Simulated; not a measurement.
# CdGa2Se4, PBEsol: a self-consistent calculation at fixed positions

Program: an electronic-structure code (development build), plane waves with its own PAW datasets. The cell is a known structure type with other elements put in, at an estimated volume, with no exact symmetry. It was generated, and needn't be a real material.

## Input

Lengths are in Å, energies in eV and positions fractional. Keys for the starting density, mixing and convergence are left out.

```yaml
crystal:
  lattice:
    - [-0.05072739, 5.73302124, 0.0899033]
    - [5.84838263, -0.05072739, -0.04989861]
    - [2.94718677, 2.75401767, -5.70114892]
  atoms:
    - { symbol: Cd, position: [0.998644, 0.015625, 0.009262] }
    - { symbol: Ga, position: [0.75057, 0.247071, 0.51082] }
    - { symbol: Ga, position: [0.486656, 0.498329, 0.014281] }
    - { symbol: Se, position: [0.389954, 0.412173, 0.72312] }
    - { symbol: Se, position: [0.582936, 0.133297, 0.284038] }
    - { symbol: Se, position: [0.881796, 0.884252, 0.687809] }
    - { symbol: Se, position: [0.134271, 0.610529, 0.271734] }
kpoints:
  mp_grid: { grid: [4, 4, 3], shift: [0.0, 0.5, 0.5] }
magnetization:
  spin_polarized: false
scf:
  occupations: { method: fermi_dirac }
  lower_state_search: "off"
hamiltonian:
  pseudopotentials: { kind: paw }
  xc: pbesol
basis:
  ecutwfc: 420
```

## Result

- Free energy: -37370.8485 eV per cell, -5338.6926 eV per atom (its zero depends on the PAW datasets)
- Energy extrapolated to zero smearing: -37370.8485 eV per cell
- Valence electrons: 110
- k-points at the start of the run: 24
- Spin: not polarised

Electrons near each atom are the smooth valence density's integral over a sphere (radii in Å: Cd 1.40, Ga 1.40, Se 1.40). The spheres may overlap, only waves up to 11 Å⁻¹ are summed, and the values aren't ionic charges.

| Atom | Electrons |
|---|---|
| Cd 1 | 18.64 |
| Ga 2 | 12.18 |
| Ga 3 | 11.97 |
| Se 4 | 15.00 |
| Se 5 | 15.01 |
| Se 6 | 15.03 |
| Se 7 | 15.01 |

Long-wave Fourier components of the smooth valence density, as its integral over the cell times exp(-iG·r), in electrons:

| h k l | d, Å | Re | Im |
|---|---|---|---|
| 0 0 1 | 5.718 | 4.76 | -2.06 |
| 0 1 1 | 5.242 | 1.26 | 7.47 |
| 1 0 0 | 5.187 | 2.81 | 7.40 |
| 0 1 0 | 5.171 | 3.32 | -12.4 |
| 1 0 1 | 5.061 | 0.91 | -12.4 |
| 1 -1 0 | 4.128 | 16.3 | 2.57 |
| 1 1 1 | 4.058 | 16.1 | -4.69 |
| 1 -1 -1 | 3.402 | 34.5 | -40.2 |
| 1 1 0 | 3.325 | 35.3 | 45.2 |
| 1 -1 1 | 3.295 | 27.1 | 43.8 |
| 1 1 2 | 3.294 | 34.9 | -47.8 |
| 1 0 -1 | 3.220 | 7.63 | -12.9 |
| 0 1 2 | 3.218 | 12.9 | -11.6 |
| 0 1 -1 | 3.170 | 4.01 | 6.98 |

This state isn't known to be the ground state.
